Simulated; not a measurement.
# Ag2I4, a composed functional: a self-consistent calculation at fixed positions

Program: an electronic-structure code (development build), plane waves with its own PAW datasets. The cell is a crystal's, with a point defect. It was generated, and needn't be a real material.

## Input

Lengths are in Å, energies in eV and positions fractional. Keys for the starting density, mixing and convergence are left out.

```yaml
crystal:
  lattice:
    - [6.52438, -0.009764, 0.001692]
    - [-0.009764, 6.499118, 0.00691]
    - [0.001692, 0.00691, 6.567326]
  atoms:
    - { symbol: Ag, position: [0.944204, 0.497233, 0.510703] }
    - { symbol: Ag, position: [0.544989, 0.03378, 0.475737] }
    - { symbol: I, position: [0.231483, 0.277878, 0.238574] }
    - { symbol: I, position: [0.28437, 0.746518, 0.782346] }
    - { symbol: I, position: [0.746103, 0.699237, 0.304363] }
    - { symbol: I, position: [0.759209, 0.295671, 0.833036] }
kpoints:
  mp_grid: { grid: [3, 3, 3], shift: [0.5, 0.5, 0.0] }
magnetization:
  spin_polarized: false
scf:
  occupations: { method: fermi_dirac }
  lower_state_search: "off"
hamiltonian:
  pseudopotentials: { kind: paw }
  xc: { exchange: { b88: 0.26, pbe: 0.74 }, correlation: pbe }
basis:
  ecutwfc: 420
```

## Result

- Free energy: -45263.8503 eV per cell, -7543.9750 eV per atom (its zero depends on the PAW datasets)
- Energy extrapolated to zero smearing: -45263.6853 eV per cell
- Valence electrons: 106
- k-points at the start of the run: 14
- Spin: not polarised

Electrons near each atom are the smooth valence density's integral over a sphere (radii in Å: Ag 1.40, I 1.40). The spheres may overlap, only waves up to 11 Å⁻¹ are summed, and the values aren't ionic charges.

| Atom | Electrons |
|---|---|
| Ag 1 | 18.18 |
| Ag 2 | 17.80 |
| I 3 | 14.97 |
| I 4 | 14.94 |
| I 5 | 15.22 |
| I 6 | 14.99 |

Long-wave Fourier components of the smooth valence density, as its integral over the cell times exp(-iG·r), in electrons:

| h k l | d, Å | Re | Im |
|---|---|---|---|
| 0 0 1 | 6.567 | -27.6 | -2.79 |
| 1 0 0 | 6.524 | -1.34 | 11.0 |
| 0 1 0 | 6.499 | -12.2 | -3.80 |
| 1 0 1 | 4.630 | 1.06 | -11.2 |
| 1 0 -1 | 4.627 | -0.58 | -11.0 |
| 0 1 1 | 4.624 | -3.87 | -6.00 |
| 0 1 -1 | 4.615 | 3.42 | -4.64 |
| 1 -1 0 | 4.611 | -30.8 | -3.97 |
| 1 1 0 | 4.598 | -28.5 | -8.95 |
| 1 -1 -1 | 3.776 | 16.5 | 46.7 |
| 1 -1 1 | 3.772 | 16.9 | -38.0 |
| 1 1 1 | 3.770 | 40.9 | 42.0 |
| 1 1 -1 | 3.763 | 32.7 | -47.3 |
| 0 0 2 | 3.284 | -8.56 | 21.3 |

This state isn't known to be the ground state.
